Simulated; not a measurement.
# Ca3Li3Pb3, PBE: a self-consistent calculation at fixed positions

Program: an electronic-structure code (development build), plane waves with its own PAW datasets. The cell is strained, with displaced atoms. It was generated, and needn't be a real material.

## Input

Lengths are in Å, energies in eV and positions fractional. Keys for the starting density, mixing and convergence are left out.

```yaml
crystal:
  lattice:
    - [2.476547, 4.393812, -0.052368]
    - [-2.334181, 4.311617, 0.042724]
    - [-0.211851, -0.012405, 10.565708]
  atoms:
    - { symbol: Ca, position: [0.917513, 0.108555, 0.329037] }
    - { symbol: Ca, position: [0.981001, 0.982662, 0.700472] }
    - { symbol: Ca, position: [0.97365, 0.996964, 0.989388] }
    - { symbol: Li, position: [0.683622, 0.667529, 0.232429] }
    - { symbol: Li, position: [0.690575, 0.656452, 0.798661] }
    - { symbol: Li, position: [0.31117, 0.31629, 0.49661] }
    - { symbol: Pb, position: [0.355129, 0.309255, 0.153634] }
    - { symbol: Pb, position: [0.371918, 0.278323, 0.845767] }
    - { symbol: Pb, position: [0.688403, 0.667825, 0.496378] }
kpoints:
  mp_grid: { grid: [4, 4, 2], shift: [0.0, 0.5, 0.5] }
magnetization:
  spin_polarized: false
scf:
  occupations: { method: fermi_dirac }
  lower_state_search: "off"
hamiltonian:
  pseudopotentials: { kind: paw }
  xc: pbe
basis:
  ecutwfc: 420
```

## Result

- Free energy: -41786.6274 eV per cell, -4642.9586 eV per atom (its zero depends on the PAW datasets)
- Energy extrapolated to zero smearing: -41786.5738 eV per cell
- Valence electrons: 81
- k-points at the start of the run: 16
- Spin: not polarised

Electrons near each atom are the smooth valence density's integral over a sphere (radii in Å: Ca 1.40, Li 1.40, Pb 1.40). The spheres may overlap, only waves up to 11 Å⁻¹ are summed, and the values aren't ionic charges.

| Atom | Electrons |
|---|---|
| Ca 1 | 8.51 |
| Ca 2 | 8.48 |
| Ca 3 | 8.49 |
| Li 4 | 2.78 |
| Li 5 | 2.77 |
| Li 6 | 2.70 |
| Pb 7 | 12.15 |
| Pb 8 | 12.23 |
| Pb 9 | 12.19 |

Long-wave Fourier components of the smooth valence density, as its integral over the cell times exp(-iG·r), in electrons:

| h k l | d, Å | Re | Im |
|---|---|---|---|
| 0 0 1 | 10.559 | 2.12 | 0.85 |
| 0 0 2 | 5.280 | -1.61 | 4.53 |
| 1 1 0 | 4.351 | -0.57 | 8.70 |
| 1 0 0 | 4.268 | 0.74 | 1.83 |
| 0 1 0 | 4.149 | 5.95 | -12.1 |
| 1 1 -1 | 4.025 | 4.83 | 15.4 |
| 1 1 1 | 4.021 | 0.04 | 16.4 |
| 1 0 -1 | 4.007 | -3.03 | -16.4 |
| 1 0 1 | 3.908 | 0.62 | -13.6 |
| 0 1 1 | 3.906 | 0.64 | -10.2 |
| 0 1 -1 | 3.818 | 7.96 | -17.4 |
| 0 0 3 | 3.520 | -12.6 | -2.13 |
| 1 0 -2 | 3.379 | 3.25 | 5.30 |
| 1 1 -2 | 3.360 | -6.04 | -7.89 |

This state isn't known to be the ground state.
